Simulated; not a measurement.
# CdN3O6Rb, r2SCAN: a self-consistent calculation at fixed positions

Program: an electronic-structure code (development build), plane waves with its own PAW datasets. The cell matches entry 1531097 of the Crystallography Open Database, at 1.013 times its volume per atom.

## Input

Lengths are in Å, energies in eV and positions fractional. Keys for the starting density, mixing and convergence are left out.

```yaml
crystal:
  lattice:
    - [3.83130769, 2.21200392, 3.09206468]
    - [-3.83130769, 2.21200392, 3.09206468]
    - [0.0, -4.42401787, 3.09206468]
  atoms:
    - { symbol: Cd, position: [0.0123, 0.0122, 0.0123] }
    - { symbol: "N", position: [0.0294, 0.0757, 0.4633] }
    - { symbol: "N", position: [0.4633, 0.0294, 0.0757] }
    - { symbol: "N", position: [0.0757, 0.4633, 0.0294] }
    - { symbol: O, position: [0.8367, 0.0636, 0.5892] }
    - { symbol: O, position: [0.5892, 0.8367, 0.0636] }
    - { symbol: O, position: [0.0636, 0.5892, 0.8367] }
    - { symbol: O, position: [0.2325, 0.0682, 0.577] }
    - { symbol: O, position: [0.577, 0.2325, 0.0682] }
    - { symbol: O, position: [0.0682, 0.577, 0.2325] }
    - { symbol: Rb, position: [0.5476, 0.5475, 0.5476] }
kpoints:
  mp_grid: { grid: [4, 4, 4], shift: [0.5, 0.5, 0.5] }
magnetization:
  spin_polarized: false
scf:
  occupations: { method: fermi_dirac }
  lower_state_search: "off"
hamiltonian:
  pseudopotentials: { kind: paw }
  xc: r2scan
basis:
  ecutwfc: 500
```

## Result

- Free energy: -16104.2549 eV per cell, -1464.0232 eV per atom (its zero depends on the PAW datasets)
- Energy extrapolated to zero smearing: -16104.2549 eV per cell
- Valence electrons: 80
- k-points at the start of the run: 32
- Spin: not polarised

Electrons near each atom are the smooth valence density's integral over a sphere (radii in Å: Cd 1.40, N 1.02, O 0.95, Rb 1.40). The spheres may overlap, only waves up to 11 Å⁻¹ are summed, and the values aren't ionic charges.

| Atom | Electrons |
|---|---|
| Cd 1 | 18.51 |
| N 2 | 6.03 |
| N 3 | 6.03 |
| N 4 | 6.03 |
| O 5 | 5.98 |
| O 6 | 5.98 |
| O 7 | 5.98 |
| O 8 | 5.95 |
| O 9 | 5.95 |
| O 10 | 5.95 |
| Rb 11 | 7.44 |

Long-wave Fourier components of the smooth valence density, as the integral over the cell of the density times exp(-iG·r), in electrons:

| h k l | d, Å | Re | Im |
|---|---|---|---|
| 0 0 1 | 5.397 | 18.6 | -2.83 |
| 0 1 0 | 5.397 | 18.6 | -2.82 |
| 1 0 0 | 5.397 | 18.6 | -2.83 |
| 0 1 -1 | 3.831 | 8.94 | 2.40 |
| 1 0 -1 | 3.831 | 8.94 | -2.39 |
| 1 -1 0 | 3.831 | 8.94 | 2.38 |
| 1 0 1 | 3.802 | 9.23 | 1.53 |
| 0 1 1 | 3.802 | 9.23 | 1.54 |
| 1 1 0 | 3.802 | 9.23 | 1.54 |
| 1 -1 1 | 3.124 | -5.68 | 4.26 |
| 1 -1 -1 | 3.124 | -5.68 | -4.27 |
| 1 1 -1 | 3.124 | -5.68 | 4.27 |
| 1 1 1 | 3.092 | -1.69 | 12.3 |
| 0 0 2 | 2.699 | 25.6 | -16.2 |

This state isn't known to be the ground state.
